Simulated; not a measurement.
# CONH5, r2SCAN: a self-consistent calculation at fixed positions

Program: an electronic-structure code (development build), plane waves with its own PAW datasets. The system is an isolated atom, molecule or cluster in a periodic box.

## Input

Lengths are in Å, energies in eV and positions fractional. Keys for the starting density, mixing and convergence are left out.

```yaml
crystal:
  lattice:
    - [14.118618, 0.0, 0.0]
    - [0.0, 13.84957, 0.0]
    - [0.0, 0.0, 13.6358]
  atoms:
    - { symbol: C, position: [0.446375395, 0.464975087, 0.452627824] }
    - { symbol: O, position: [0.541175977, 0.459476442, 0.492580807] }
    - { symbol: "N", position: [0.560060493, 0.548002515, 0.547926266] }
    - { symbol: H, position: [0.436642835, 0.40452428, 0.412053674] }
    - { symbol: H, position: [0.396815541, 0.459494023, 0.520350444] }
    - { symbol: H, position: [0.442840298, 0.528769916, 0.41086605] }
    - { symbol: H, position: [0.579727077, 0.59547572, 0.507997091] }
    - { symbol: H, position: [0.603184459, 0.530600815, 0.58913395] }
kpoints:
  mp_grid: { grid: [1, 1, 1], shift: [0.0, 0.0, 0.0] }
magnetization:
  spin_polarized: false
scf:
  occupations: { method: fermi_dirac }
  lower_state_search: "off"
hamiltonian:
  pseudopotentials: { kind: paw }
  xc: r2scan
basis:
  ecutwfc: 500
```

## Result

- Free energy: -1281.7825 eV per cell, -160.2228 eV per atom (its zero depends on the PAW datasets)
- Energy extrapolated to zero smearing: -1281.7825 eV per cell
- Valence electrons: 20
- k-points at the start of the run: 1
- Spin: not polarised

Electrons near each atom are the smooth valence density's integral over a sphere (radii in Å: C 1.06, O 0.95, N 1.02, H 0.66). The spheres may overlap, only waves up to 11 Å⁻¹ are summed, and the values aren't ionic charges.

| Atom | Electrons |
|---|---|
| C 1 | 4.75 |
| O 2 | 5.86 |
| N 3 | 5.70 |
| H 4 | 0.99 |
| H 5 | 0.81 |
| H 6 | 0.94 |
| H 7 | 1.23 |
| H 8 | 1.32 |

Long-wave Fourier components of the smooth valence density, as its integral over the cell times exp(-iG·r), in electrons:

| h k l | d, Å | Re | Im |
|---|---|---|---|
| 1 0 0 | 14.119 | -18.2 | 1.76 |
| 0 1 0 | 13.850 | -18.7 | -0.83 |
| 0 0 1 | 13.636 | -18.7 | -0.25 |
| 1 1 0 | 9.887 | 16.1 | -0.83 |
| 1 -1 0 | 9.887 | 18.0 | -2.47 |
| 1 0 1 | 9.808 | 15.7 | -1.44 |
| 1 0 -1 | 9.808 | 18.5 | -2.05 |
| 0 1 1 | 9.717 | 16.5 | 1.04 |
| 0 1 -1 | 9.717 | 18.6 | 0.60 |
| 1 1 1 | 8.004 | -12.9 | 0.44 |
| 1 1 -1 | 8.004 | -17.3 | 1.19 |
| 1 -1 1 | 8.004 | -16.6 | 2.27 |
| 1 -1 -1 | 8.004 | -17.2 | 2.60 |
| 2 0 0 | 7.059 | 13.6 | -3.22 |

This state isn't known to be the ground state.
